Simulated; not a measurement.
# F8Se2Na2, r2SCAN: a self-consistent calculation at fixed positions

Program: an electronic-structure code (development build), plane waves with its own PAW datasets. The cell is a known structure type with other elements put in, at an estimated volume. It was generated, and needn't be a real material.

## Input

Lengths are in Å, energies in eV and positions fractional. Keys for the starting density, mixing and convergence are left out.

```yaml
crystal:
  lattice:
    - [0.0, 5.603655, 0.0]
    - [5.603655, 0.0, 0.0]
    - [2.801827, 2.801827, -5.340667]
  atoms:
    - { symbol: F, position: [0.798, 0.298, 0.746] }
    - { symbol: F, position: [0.298, 0.456, 0.746] }
    - { symbol: F, position: [0.456, 0.956, 0.746] }
    - { symbol: F, position: [0.956, 0.798, 0.746] }
    - { symbol: F, position: [0.702, 0.544, 0.254] }
    - { symbol: F, position: [0.202, 0.702, 0.254] }
    - { symbol: F, position: [0.044, 0.202, 0.254] }
    - { symbol: F, position: [0.544, 0.044, 0.254] }
    - { symbol: Se, position: [0.5, 0.0, 0.0] }
    - { symbol: Se, position: [0.0, 0.5, 0.0] }
    - { symbol: Na, position: [0.25, 0.25, 0.5] }
    - { symbol: Na, position: [0.75, 0.75, 0.5] }
kpoints:
  mp_grid: { grid: [4, 4, 4], shift: [0.0, 0.0, 0.0] }
magnetization:
  spin_polarized: false
scf:
  occupations: { method: fermi_dirac }
  lower_state_search: "off"
hamiltonian:
  pseudopotentials: { kind: paw }
  xc: r2scan
basis:
  ecutwfc: 500
```

## Result

- Free energy: -20411.7325 eV per cell, -1700.9777 eV per atom (its zero depends on the PAW datasets)
- Energy extrapolated to zero smearing: -20411.5955 eV per cell
- Valence electrons: 106
- k-points at the start of the run: 13
- Spin: not polarised

Electrons near each atom are the smooth valence density's integral over a sphere (radii in Å: F 0.96, Se 1.40, Na 1.40). The spheres may overlap, only waves up to 11 Å⁻¹ are summed, and the values aren't ionic charges.

| Atom | Electrons |
|---|---|
| F 1 | 6.71 |
| F 2 | 6.71 |
| F 3 | 6.71 |
| F 4 | 6.71 |
| F 5 | 6.71 |
| F 6 | 6.71 |
| F 7 | 6.71 |
| F 8 | 6.71 |
| Se 9 | 15.28 |
| Se 10 | 15.28 |
| Na 11 | 8.23 |
| Na 12 | 8.23 |

Long-wave Fourier components of the smooth valence density, as its integral over the cell times exp(-iG·r), in electrons:

| h k l | d, Å | Re | Im |
|---|---|---|---|
| 0 0 1 | 5.341 | 10.0 | 0.00 |
| 1 -1 0 | 3.962 | -20.9 | 0.00 |
| 1 1 1 | 3.962 | -20.9 | 0.00 |
| 1 1 0 | 3.182 | -35.3 | 0.00 |
| 1 1 2 | 3.182 | -35.3 | 0.00 |
| 1 -1 1 | 3.182 | -35.3 | 0.00 |
| 1 -1 -1 | 3.182 | -35.3 | 0.00 |
| 0 2 1 | 2.802 | 10.1 | 0.00 |
| 2 0 1 | 2.802 | 10.1 | 0.00 |
| 0 0 2 | 2.670 | -8.32 | 0.00 |
| 0 2 0 | 2.481 | 6.82 | 0.00 |
| 0 2 2 | 2.481 | 6.82 | 0.00 |
| 2 0 0 | 2.481 | 6.82 | 0.00 |
| 2 0 2 | 2.481 | 6.82 | 0.00 |

This state isn't known to be the ground state.
